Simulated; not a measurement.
# Mn2, PBEsol with spin-orbit coupling: a self-consistent calculation at fixed positions

Program: an electronic-structure code (development build), plane waves with its own PAW datasets. The cell is a known structure type with other elements put in, at an estimated volume. It was generated, and needn't be a real material.

## Input

Lengths are in Å, energies in eV and positions fractional. Keys for the starting density, mixing and convergence are left out.

```yaml
crystal:
  lattice:
    - [2.69643172, -0.02028083, 0.07255448]
    - [-1.32230509, 2.43319061, 0.03505343]
    - [0.09990714, 0.15618731, 4.40672011]
  atoms:
    - { symbol: Mn, position: [0.32977471, 0.669363343, 0.256271195], spin: 2.79, spin_axis: [-0.42614, 0.17043, 0.88846] }
    - { symbol: Mn, position: [0.691810736, 0.363269283, 0.726223777], spin: 2.79, spin_axis: [-0.44488, -0.89461, -0.04177] }
kpoints:
  mp_grid: { grid: [8, 7, 4], shift: [0.5, 0.5, 0.5] }
magnetization:
  noncollinear: true
  spin_orbit: true
scf:
  occupations: { method: fermi_dirac }
hamiltonian:
  pseudopotentials: { kind: paw_fr }
  xc: pbesol
basis:
  ecutwfc: 420
```

## Result

The moments were held by a constraint that the input above leaves out: spin_locking {"lock_directions": true}.

- Free energy: -7736.5180 eV per cell, -3868.2590 eV per atom (its zero depends on the PAW datasets)
- Energy extrapolated to zero smearing: -7736.4555 eV per cell
- Valence electrons: 30
- k-points at the start of the run: 224
- Spin: spinor wavefunctions
- Total spin moment of the cell: about (-2.5, -2.1, 2.4) μB

Electrons near each atom are the smooth valence density's integral over a sphere (radii in Å: Mn 1.40). The spheres may overlap, only waves up to 11 Å⁻¹ are summed, and the values aren't ionic charges. The spin moments are the program's own, under a smooth weight round each atom that overlaps its neighbours', so an atom can show some of a neighbour's spin and they needn't add up to the total.

| Atom | Electrons | Spin moment (x, y, z), μB |
|---|---|---|
| Mn 1 | 14.43 | -1.14, 0.43, 2.36 |
| Mn 2 | 14.43 | -1.19, -2.37, -0.09 |

Long-wave Fourier components of the smooth valence density, as its integral over the cell times exp(-iG·r), in electrons:

| h k l | d, Å | Re | Im |
|---|---|---|---|
| 0 0 1 | 4.396 | -2.36 | -0.13 |
| 0 1 0 | 2.419 | -10.1 | 1.04 |
| 1 0 0 | 2.355 | -7.27 | 0.49 |
| 1 -1 0 | 2.353 | -8.75 | -0.30 |
| 0 0 2 | 2.198 | -15.9 | -1.76 |
| 0 1 1 | 2.180 | 14.1 | -0.67 |
| 1 0 1 | 2.143 | -13.8 | 0.18 |
| 1 -1 1 | 2.084 | 14.0 | 1.26 |
| 1 -1 -1 | 2.065 | -12.5 | 0.25 |
| 0 1 -1 | 2.064 | -11.5 | 1.83 |
| 1 0 -1 | 2.014 | 14.0 | -1.73 |
| 0 1 2 | 1.682 | 5.03 | 0.04 |
| 1 0 2 | 1.670 | 7.11 | 0.30 |
| 1 -1 2 | 1.615 | 3.88 | 0.56 |
